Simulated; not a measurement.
# Ag2Se4Al2, PBE: a self-consistent calculation at fixed positions

Program: an electronic-structure code (development build), plane waves with its own PAW datasets. The cell matches entry 1509160 of the Crystallography Open Database, at 1.000 times its volume per atom.

## Input

Lengths are in Å, energies in eV and positions fractional. Keys for the starting density, mixing and convergence are left out.

```yaml
crystal:
  lattice:
    - [0.0, 5.956748, 0.0]
    - [5.956748, 0.0, 0.0]
    - [2.978374, 2.978374, -5.375675]
  atoms:
    - { symbol: Ag, position: [0.0, 0.0, 0.0] }
    - { symbol: Ag, position: [0.75, 0.25, 0.5] }
    - { symbol: Se, position: [0.375, 0.395, 0.75] }
    - { symbol: Se, position: [0.605, 0.125, 0.25] }
    - { symbol: Se, position: [0.875, 0.855, 0.75] }
    - { symbol: Se, position: [0.145, 0.625, 0.25] }
    - { symbol: Al, position: [0.5, 0.5, 0.0] }
    - { symbol: Al, position: [0.25, 0.75, 0.5] }
kpoints:
  mp_grid: { grid: [4, 4, 4], shift: [0.0, 0.0, 0.5] }
magnetization:
  spin_polarized: false
scf:
  occupations: { method: fermi_dirac }
  lower_state_search: "off"
hamiltonian:
  pseudopotentials: { kind: paw }
  xc: pbe
basis:
  ecutwfc: 420
```

## Result

- Free energy: -38137.1471 eV per cell, -4767.1434 eV per atom (its zero depends on the PAW datasets)
- Energy extrapolated to zero smearing: -38137.1470 eV per cell
- Valence electrons: 108
- k-points at the start of the run: 11
- Spin: not polarised

Electrons near each atom are the smooth valence density's integral over a sphere (radii in Å: Ag 1.40, Se 1.40, Al 1.40). The spheres may overlap, only waves up to 11 Å⁻¹ are summed, and the values aren't ionic charges.

| Atom | Electrons |
|---|---|
| Ag 1 | 18.17 |
| Ag 2 | 18.17 |
| Se 3 | 15.17 |
| Se 4 | 15.17 |
| Se 5 | 15.17 |
| Se 6 | 15.17 |
| Al 7 | 2.18 |
| Al 8 | 2.18 |

Long-wave Fourier components of the smooth valence density, as its integral over the cell times exp(-iG·r), in electrons:

| h k l | d, Å | Re | Im |
|---|---|---|---|
| 0 1 0 | 5.210 | 12.3 | -12.3 |
| 1 0 0 | 5.210 | 12.3 | 12.3 |
| 0 1 1 | 5.210 | 12.3 | 12.3 |
| 1 0 1 | 5.210 | 12.3 | -12.3 |
| 1 1 0 | 3.316 | 28.3 | 46.0 |
| 1 -1 1 | 3.316 | 28.3 | 46.0 |
| 1 -1 -1 | 3.316 | 28.3 | -46.0 |
| 1 1 2 | 3.316 | 28.3 | -46.0 |
| 0 1 2 | 3.071 | 14.4 | -14.4 |
| 0 1 -1 | 3.071 | 14.4 | 14.4 |
| 1 0 2 | 3.071 | 14.4 | 14.4 |
| 1 0 -1 | 3.071 | 14.4 | -14.4 |
| 0 2 1 | 2.978 | -16.7 | 0.00 |
| 2 0 1 | 2.978 | -16.7 | 0.00 |

This state isn't known to be the ground state.
